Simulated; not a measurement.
# Ga2Ni2Ho, r2SCAN: a self-consistent calculation at fixed positions

Program: an electronic-structure code (development build), plane waves with its own PAW datasets. The cell is a known structure type with other elements put in, then strained and with its atoms displaced. It was generated, and needn't be a real material.

## Input

Lengths are in Å, energies in eV and positions fractional. Keys for the starting density, mixing and convergence are left out.

```yaml
crystal:
  lattice:
    - [0.002841, 3.921571, 0.020314]
    - [3.85886, 0.002841, -0.105185]
    - [2.07139, 1.935064, -5.401706]
  atoms:
    - { symbol: Ga, position: [0.389144, 0.400938, 0.196298] }
    - { symbol: Ga, position: [0.561669, 0.621816, 0.802019] }
    - { symbol: Ni, position: [0.817686, 0.281669, 0.500212] }
    - { symbol: Ni, position: [0.214069, 0.758324, 0.512173] }
    - { symbol: Ho, position: [0.006107, 0.025761, 0.980485] }
kpoints:
  mp_grid: { grid: [5, 5, 4], shift: [0.0, 0.0, 0.5] }
magnetization:
  spin_polarized: false
scf:
  occupations: { method: fermi_dirac }
  lower_state_search: standard
hamiltonian:
  pseudopotentials: { kind: paw }
  xc: r2scan
basis:
  ecutwfc: 500
```

## Result

- Free energy: -30600.1636 eV per cell, -6120.0327 eV per atom (its zero depends on the PAW datasets)
- Energy extrapolated to zero smearing: -30599.9432 eV per cell
- Valence electrons: 83
- k-points at the start of the run: 50
- Spin: not polarised

Electrons near each atom are the smooth valence density's integral over a sphere (radii in Å: Ga 1.40, Ni 1.38, Ho 1.40). The spheres may overlap, only waves up to 11 Å⁻¹ are summed, and the values aren't ionic charges.

| Atom | Electrons |
|---|---|
| Ga 1 | 12.58 |
| Ga 2 | 12.67 |
| Ni 3 | 17.63 |
| Ni 4 | 17.64 |
| Ho 5 | 18.95 |

Long-wave Fourier components of the smooth valence density, as its integral over the cell times exp(-iG·r), in electrons:

| h k l | d, Å | Re | Im |
|---|---|---|---|
| 0 0 1 | 5.353 | -7.58 | 3.51 |
| 1 0 0 | 3.695 | 7.72 | -4.22 |
| 0 1 1 | 3.690 | -0.88 | 0.37 |
| 1 0 1 | 3.670 | -8.39 | -0.02 |
| 0 1 0 | 3.567 | -2.54 | -1.07 |
| 1 1 1 | 2.752 | 6.37 | 6.95 |
| 1 -1 0 | 2.746 | 4.02 | 4.76 |
| 0 1 2 | 2.692 | 16.1 | 0.81 |
| 0 0 2 | 2.677 | 24.2 | 0.90 |
| 1 0 -1 | 2.653 | 6.54 | -0.90 |
| 1 0 2 | 2.626 | 24.1 | 2.39 |
| 0 1 -1 | 2.552 | 20.0 | -4.03 |
| 1 -1 -1 | 2.490 | 42.6 | 3.19 |
| 1 1 2 | 2.479 | 39.0 | -5.94 |

This state isn't known to be the ground state.
